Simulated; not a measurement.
# GaCsGeH, r2SCAN: a self-consistent calculation at fixed positions

Program: an electronic-structure code (development build), plane waves with its own PAW datasets. The cell is a known structure type with other elements put in, at an estimated volume. It was generated, and needn't be a real material.

## Input

Lengths are in Å, energies in eV and positions fractional. Keys for the starting density, mixing and convergence are left out.

```yaml
crystal:
  lattice:
    - [2.25957, 3.913685, 0.0]
    - [-2.25957, 3.913685, 0.0]
    - [0.0, 0.0, 5.441288]
  atoms:
    - { symbol: Ga, position: [0.6667, 0.6666, 0.5506] }
    - { symbol: Cs, position: [0.0, 0.0, 0.0] }
    - { symbol: Ge, position: [0.3333, 0.3334, 0.4463] }
    - { symbol: H, position: [0.6667, 0.6666, 0.883] }
kpoints:
  mp_grid: { grid: [5, 5, 4], shift: [0.0, 0.0, 0.5] }
magnetization:
  spin_polarized: false
scf:
  occupations: { method: fermi_dirac, width: 0.0308 }
  lower_state_search: "off"
hamiltonian:
  pseudopotentials: { kind: paw }
  xc: r2scan
basis:
  ecutwfc: 500
```

## Result

- Free energy: -13794.7666 eV per cell, -3448.6916 eV per atom (its zero depends on the PAW datasets)
- Energy extrapolated to zero smearing: -13794.7564 eV per cell
- Valence electrons: 37
- k-points at the start of the run: 30
- Spin: not polarised

Electrons near each atom are the smooth valence density's integral over a sphere (radii in Å: Ga 1.40, Cs 1.40, Ge 1.40, H 0.66). The spheres may overlap, only waves up to 11 Å⁻¹ are summed, and the values aren't ionic charges.

| Atom | Electrons |
|---|---|
| Ga 1 | 11.98 |
| Cs 2 | 6.71 |
| Ge 3 | 12.80 |
| H 4 | 0.65 |

Long-wave Fourier components of the smooth valence density, as its integral over the cell times exp(-iG·r), in electrons:

| h k l | d, Å | Re | Im |
|---|---|---|---|
| 0 0 1 | 5.441 | -15.6 | 0.10 |
| 0 1 0 | 3.914 | -6.54 | 0.11 |
| 1 0 0 | 3.914 | -6.53 | 0.11 |
| 1 1 0 | 3.914 | -6.53 | -0.11 |
| 0 1 1 | 3.177 | 6.34 | 0.90 |
| 0 1 -1 | 3.177 | 18.1 | 1.03 |
| 1 0 1 | 3.177 | 6.33 | 0.90 |
| 1 0 -1 | 3.177 | 18.1 | 1.03 |
| 1 1 1 | 3.177 | 18.1 | -1.03 |
| 1 1 -1 | 3.177 | 6.33 | -0.90 |
| 0 0 2 | 2.721 | 16.5 | 1.38 |
| 1 -1 0 | 2.260 | 17.3 | 0.00 |
| 1 2 0 | 2.260 | 17.3 | 0.00 |
| 2 1 0 | 2.260 | 17.3 | 0.00 |

This state isn't known to be the ground state.
